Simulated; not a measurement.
# Na4C2O6, r2SCAN: a self-consistent calculation at fixed positions

Program: an electronic-structure code (development build), plane waves with its own PAW datasets. The cell is a known structure type with other elements put in, at an estimated volume, with no exact symmetry. It was generated, and needn't be a real material.

## Input

Lengths are in Å, energies in eV and positions fractional. Keys for the starting density, mixing and convergence are left out.

```yaml
crystal:
  lattice:
    - [4.79842804, 2.7738088, 0.00341325]
    - [4.63394721, -2.49434531, 0.1581631]
    - [1.20084693, 0.21212532, -5.82497046]
  atoms:
    - { symbol: Na, position: [0.981528, 0.002419, 0.007815] }
    - { symbol: Na, position: [0.986874, 0.959746, 0.525259] }
    - { symbol: Na, position: [0.666549, 0.683827, 0.25542] }
    - { symbol: Na, position: [0.317107, 0.331229, 0.749895] }
    - { symbol: C, position: [0.696833, 0.655701, 0.757599] }
    - { symbol: C, position: [0.356659, 0.327826, 0.254015] }
    - { symbol: O, position: [0.357836, 0.839273, 0.720333] }
    - { symbol: O, position: [0.211851, 0.595403, 0.282141] }
    - { symbol: O, position: [0.624957, 0.166849, 0.28124] }
    - { symbol: O, position: [0.796476, 0.407401, 0.724326] }
    - { symbol: O, position: [0.777434, 0.777307, 0.834708] }
    - { symbol: O, position: [0.206234, 0.204129, 0.180088] }
kpoints:
  mp_grid: { grid: [4, 4, 3], shift: [0.5, 0.0, 0.5] }
magnetization:
  spin_polarized: false
scf:
  occupations: { method: fermi_dirac, width: 0.0737 }
  lower_state_search: "off"
hamiltonian:
  pseudopotentials: { kind: paw }
  xc: r2scan
basis:
  ecutwfc: 500
```

## Result

- Free energy: -9872.7288 eV per cell, -822.7274 eV per atom (its zero depends on the PAW datasets)
- Energy extrapolated to zero smearing: -9872.7288 eV per cell
- Valence electrons: 80
- k-points at the start of the run: 24
- Spin: not polarised

Electrons near each atom are the smooth valence density's integral over a sphere (radii in Å: Na 1.40, C 1.06, O 0.95). The spheres may overlap, only waves up to 11 Å⁻¹ are summed, and the values aren't ionic charges.

| Atom | Electrons |
|---|---|
| Na 1 | 8.48 |
| Na 2 | 8.43 |
| Na 3 | 8.21 |
| Na 4 | 8.21 |
| C 5 | 6.56 |
| C 6 | 5.71 |
| O 7 | 5.66 |
| O 8 | 6.09 |
| O 9 | 5.97 |
| O 10 | 6.20 |
| O 11 | 6.24 |
| O 12 | 5.76 |

Long-wave Fourier components of the smooth valence density, as its integral over the cell times exp(-iG·r), in electrons:

| h k l | d, Å | Re | Im |
|---|---|---|---|
| 0 0 1 | 5.837 | 0.97 | 0.68 |
| 1 0 0 | 4.667 | 3.56 | 0.99 |
| 1 1 0 | 4.631 | -0.07 | 2.25 |
| 0 1 0 | 4.478 | 4.60 | 2.12 |
| 1 1 1 | 4.001 | 2.67 | -2.06 |
| 1 0 1 | 3.936 | -0.34 | 3.18 |
| 0 1 1 | 3.618 | -1.21 | -2.10 |
| 0 1 -1 | 3.492 | 4.95 | -1.05 |
| 1 0 -1 | 3.411 | 3.94 | -1.31 |
| 1 1 -1 | 3.343 | -11.4 | -2.00 |
| 0 0 2 | 2.918 | -25.8 | -1.06 |
| 2 1 0 | 2.720 | 23.4 | 1.63 |
| 1 1 2 | 2.701 | 13.1 | -0.14 |
| 2 1 1 | 2.669 | -2.66 | -0.29 |

This state isn't known to be the ground state.
